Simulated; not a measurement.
# PtNa, PBE: a self-consistent calculation at fixed positions

Program: an electronic-structure code (development build), plane waves with its own PAW datasets. The system is an isolated atom, molecule or cluster in a periodic box.

## Input

Lengths are in Å, energies in eV and positions fractional. Keys for the starting density, mixing and convergence are left out.

```yaml
crystal:
  lattice:
    - [13.868082, 0.0, 0.0]
    - [0.0, 11.706296, 0.0]
    - [0.0, 0.0, 13.710124]
  atoms:
    - { symbol: Pt, position: [0.927421, 0.479155, 0.710843] }
    - { symbol: Na, position: [0.117459, 0.461305, 0.573633] }
kpoints:
  mp_grid: { grid: [1, 1, 1], shift: [0.0, 0.0, 0.0] }
magnetization:
  spin_polarized: false
scf:
  occupations: { method: gaussian, width: 0.0283 }
  lower_state_search: "off"
hamiltonian:
  pseudopotentials: { kind: paw }
  xc: pbe
basis:
  ecutwfc: 420
```

## Result

- Free energy: -14004.6307 eV per cell, -7002.3154 eV per atom (its zero depends on the PAW datasets)
- Energy extrapolated to zero smearing: -14004.6145 eV per cell
- Valence electrons: 27
- k-points at the start of the run: 1
- Spin: not polarised

Electrons near each atom are the smooth valence density's integral over a sphere (radii in Å: Pt 1.40, Na 1.40). The spheres may overlap, only waves up to 11 Å⁻¹ are summed, and the values aren't ionic charges.

| Atom | Electrons |
|---|---|
| Pt 1 | 16.56 |
| Na 2 | 8.10 |

Long-wave Fourier components of the smooth valence density, as its integral over the cell times exp(-iG·r), in electrons:

| h k l | d, Å | Re | Im |
|---|---|---|---|
| 1 0 0 | 13.868 | 22.4 | 2.33 |
| 0 0 1 | 13.710 | -11.8 | 21.2 |
| 0 1 0 | 11.706 | -25.7 | -4.31 |
| 1 0 1 | 9.750 | -14.2 | 21.0 |
| 1 0 -1 | 9.750 | -4.42 | -15.0 |
| 1 1 0 | 8.945 | -21.6 | -5.70 |
| 1 -1 0 | 8.945 | -21.0 | 1.29 |
| 0 1 1 | 8.903 | 14.4 | -17.9 |
| 0 1 -1 | 8.903 | 8.21 | 22.5 |
| 1 1 1 | 7.492 | 17.1 | -17.9 |
| 1 1 -1 | 7.492 | 2.54 | 15.7 |
| 1 -1 1 | 7.492 | 10.1 | -22.1 |
| 1 -1 -1 | 7.492 | 5.85 | 12.9 |
| 2 0 0 | 6.934 | 11.1 | 5.04 |

This state isn't known to be the ground state.
